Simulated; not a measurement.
# Ag4Ca2, PBE: a self-consistent calculation at fixed positions

Program: an electronic-structure code (development build), plane waves with its own PAW datasets. The cell matches entry 2310070 of the Crystallography Open Database, at 0.984 times its volume per atom.

## Input

Lengths are in Å, energies in eV and positions fractional. Keys for the starting density, mixing and convergence are left out.

```yaml
crystal:
  lattice:
    - [0.0, 4.65522, 0.0]
    - [3.610779, -2.32761, 4.04845]
    - [3.610779, 2.32761, -4.04845]
  atoms:
    - { symbol: Ag, position: [0.33, 0.28, 0.12] }
    - { symbol: Ag, position: [0.33, 0.88, 0.72] }
    - { symbol: Ag, position: [0.67, 0.12, 0.28] }
    - { symbol: Ag, position: [0.67, 0.72, 0.88] }
    - { symbol: Ca, position: [0.895, 0.645, 0.355] }
    - { symbol: Ca, position: [0.105, 0.355, 0.645] }
kpoints:
  mp_grid: { grid: [5, 4, 4], shift: [0.5, 0.5, 0.5] }
magnetization:
  spin_polarized: false
scf:
  occupations: { method: fermi_dirac }
  lower_state_search: "off"
hamiltonian:
  pseudopotentials: { kind: paw }
  xc: pbe
basis:
  ecutwfc: 420
```

## Result

- Free energy: -33996.7528 eV per cell, -5666.1255 eV per atom (its zero depends on the PAW datasets)
- Energy extrapolated to zero smearing: -33996.7250 eV per cell
- Valence electrons: 96
- k-points at the start of the run: 26
- Spin: not polarised

Electrons near each atom are the smooth valence density's integral over a sphere (radii in Å: Ag 1.40, Ca 1.40). The spheres may overlap, only waves up to 11 Å⁻¹ are summed, and the values aren't ionic charges.

| Atom | Electrons |
|---|---|
| Ag 1 | 18.14 |
| Ag 2 | 18.14 |
| Ag 3 | 18.14 |
| Ag 4 | 18.14 |
| Ca 5 | 8.47 |
| Ca 6 | 8.47 |

Long-wave Fourier components of the smooth valence density, as its integral over the cell times exp(-iG·r), in electrons:

| h k l | d, Å | Re | Im |
|---|---|---|---|
| 0 0 1 | 5.389 | 8.17 | 0.00 |
| 0 1 0 | 5.389 | 8.17 | 0.00 |
| 0 1 -1 | 4.048 | 28.8 | 0.00 |
| 1 0 0 | 4.036 | -18.0 | 0.00 |
| 1 -1 1 | 4.036 | 18.0 | 0.00 |
| 0 1 1 | 3.611 | -33.2 | 0.00 |
| 1 0 -1 | 2.813 | -22.6 | 0.00 |
| 1 1 0 | 2.813 | -22.6 | 0.00 |
| 1 -2 1 | 2.813 | 22.6 | 0.00 |
| 1 -1 2 | 2.813 | 22.6 | 0.00 |
| 0 0 2 | 2.695 | -22.7 | 0.00 |
| 0 2 0 | 2.695 | -22.7 | 0.00 |
| 1 0 2 | 2.691 | -26.1 | 0.00 |
| 1 1 1 | 2.691 | 26.1 | 0.00 |

This state isn't known to be the ground state.
